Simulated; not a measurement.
# La2Co2GeC, ωPBEh: a self-consistent calculation at fixed positions

Program: an electronic-structure code (development build), plane waves with its own PAW datasets. The cell is a known structure type with other elements put in, then strained and with its atoms displaced. It was generated, and needn't be a real material.

## Input

Lengths are in Å, energies in eV and positions fractional. Keys for the starting density, mixing and convergence are left out.

```yaml
crystal:
  lattice:
    - [-2.074182, 3.127823, 4.620134]
    - [4.084622, -0.013474, -0.019258]
    - [2.053541, 3.09952, -4.609983]
  atoms:
    - { symbol: La, position: [0.330328, 0.816969, 0.713534], spin: 0.0 }
    - { symbol: La, position: [0.724411, 0.15396, 0.351736], spin: 0.0 }
    - { symbol: Co, position: [0.819915, 0.487552, 0.800919], spin: 3.0 }
    - { symbol: Co, position: [0.205048, 0.45382, 0.215967], spin: -3.0 }
    - { symbol: Ge, position: [0.013866, 0.020234, 0.975112], spin: 0.0 }
    - { symbol: C, position: [0.503739, 0.45786, 0.50773], spin: 0.0 }
kpoints:
  mp_grid: { grid: [4, 5, 4], shift: [0, 0, 0] }
magnetization:
  spin_polarized: true
scf:
  occupations: { method: fermi_dirac }
hamiltonian:
  pseudopotentials: { kind: paw }
  xc: wpbeh
basis:
  ecutwfc: 420
```

## Result

- Free energy: -27297.9926 eV per cell, -4549.6654 eV per atom (its zero depends on the PAW datasets)
- Energy extrapolated to zero smearing: -27297.9545 eV per cell
- Valence electrons: 74
- k-points at the start of the run: 42
- Spin: collinear
- Total spin moment of the cell: about -0.2 μB

Electrons near each atom are the smooth valence density's integral over a sphere (radii in Å: La 1.40, Co 1.39, Ge 1.40, C 1.06). The spheres may overlap, only waves up to 11 Å⁻¹ are summed, and the values aren't ionic charges. The spin moments are the program's own, from other spheres that don't overlap.

| Atom | Electrons | Spin moment, μB |
|---|---|---|
| La 1 | 8.21 | -0.02 |
| La 2 | 8.22 | -0.02 |
| Co 3 | 17.07 | 1.58 |
| Co 4 | 17.02 | -1.58 |
| Ge 5 | 13.26 | 0.00 |
| C 6 | 3.86 | 0.01 |

Long-wave Fourier components of the smooth valence density, as its integral over the cell times exp(-iG·r), in electrons:

| h k l | d, Å | Re | Im |
|---|---|---|---|
| 1 0 0 | 5.167 | 14.6 | -0.99 |
| 0 0 1 | 5.151 | 10.4 | 2.96 |
| 1 0 -1 | 4.605 | 34.5 | -3.85 |
| 1 -1 -1 | 3.747 | -16.4 | 5.07 |
| 0 1 0 | 3.721 | -13.8 | -6.76 |
| 1 -1 0 | 3.426 | -2.71 | 3.87 |
| 0 1 1 | 3.405 | -6.15 | 0.72 |
| 1 0 1 | 3.114 | -0.34 | 0.15 |
| 2 -1 -1 | 2.761 | 8.76 | -1.41 |
| 2 0 -1 | 2.757 | 23.0 | -4.93 |
| 1 0 -2 | 2.750 | 16.5 | -2.09 |
| 1 -1 -2 | 2.746 | 9.62 | -1.14 |
| 0 1 -1 | 2.736 | 10.9 | -1.63 |
| 1 1 0 | 2.730 | 4.72 | -2.88 |

This state isn't known to be the ground state.
